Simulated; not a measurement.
# O4Ge2, LDA with spin-orbit coupling: a self-consistent calculation at fixed positions

Program: an electronic-structure code (development build), plane waves with its own PAW datasets. The cell is a known structure type with other elements put in, then strained and with its atoms displaced. It was generated, and needn't be a real material.

## Input

Lengths are in Å, energies in eV and positions fractional. Keys for the starting density, mixing and convergence are left out.

```yaml
crystal:
  lattice:
    - [4.396271, -0.029418, 0.066824]
    - [-0.029418, 4.409669, 0.059346]
    - [0.044961, 0.03993, 2.857148]
  atoms:
    - { symbol: O, position: [0.29249, 0.261245, 0.994983] }
    - { symbol: O, position: [0.181524, 0.799041, 0.572946] }
    - { symbol: O, position: [0.686354, 0.690417, 0.026527] }
    - { symbol: O, position: [0.775277, 0.215019, 0.499923] }
    - { symbol: Ge, position: [0.970024, 0.992601, 0.946224] }
    - { symbol: Ge, position: [0.455919, 0.511475, 0.479077] }
kpoints:
  mp_grid: { grid: [4, 4, 6], shift: [0.5, 0.0, 0.0] }
magnetization:
  noncollinear: true
  spin_orbit: true
scf:
  occupations: { method: fermi_dirac }
hamiltonian:
  pseudopotentials: { kind: paw_fr }
  xc: lda
basis:
  ecutwfc: 420
```

## Result

- Free energy: -10651.7757 eV per cell, -1775.2960 eV per atom (its zero depends on the PAW datasets)
- Energy extrapolated to zero smearing: -10651.7757 eV per cell
- Valence electrons: 52
- k-points at the start of the run: 48
- Spin: spinor wavefunctions, with every site's spin moment under 0.01 μB

Electrons near each atom are the smooth valence density's integral over a sphere (radii in Å: O 0.95, Ge 1.40). The spheres may overlap, only waves up to 11 Å⁻¹ are summed, and the values aren't ionic charges.

| Atom | Electrons |
|---|---|
| O 1 | 5.78 |
| O 2 | 5.94 |
| O 3 | 5.84 |
| O 4 | 5.78 |
| Ge 5 | 14.99 |
| Ge 6 | 14.51 |

Long-wave Fourier components of the smooth valence density, as the integral over the cell of the density times exp(-iG·r), in electrons:

| h k l | d, Å | Re | Im |
|---|---|---|---|
| 0 1 0 | 4.408 | 0.48 | 0.81 |
| 1 0 0 | 4.394 | -0.17 | -0.75 |
| 1 -1 0 | 3.134 | 20.0 | 2.52 |
| 1 1 0 | 3.091 | 20.2 | 3.33 |
| 0 0 1 | 2.855 | -0.06 | 3.21 |
| 1 0 1 | 2.429 | 12.7 | 7.64 |
| 0 1 1 | 2.427 | 11.7 | 4.53 |
| 0 1 -1 | 2.367 | 13.5 | -4.61 |
| 1 0 -1 | 2.361 | 9.72 | -1.74 |
| 0 2 0 | 2.204 | 3.92 | -1.71 |
| 2 0 0 | 2.197 | 3.30 | 4.80 |
| 1 1 1 | 2.142 | -13.2 | 1.65 |
| 1 -1 1 | 2.113 | 12.7 | -1.30 |
| 1 -1 -1 | 2.108 | 10.6 | -1.36 |

This state isn't known to be the ground state.
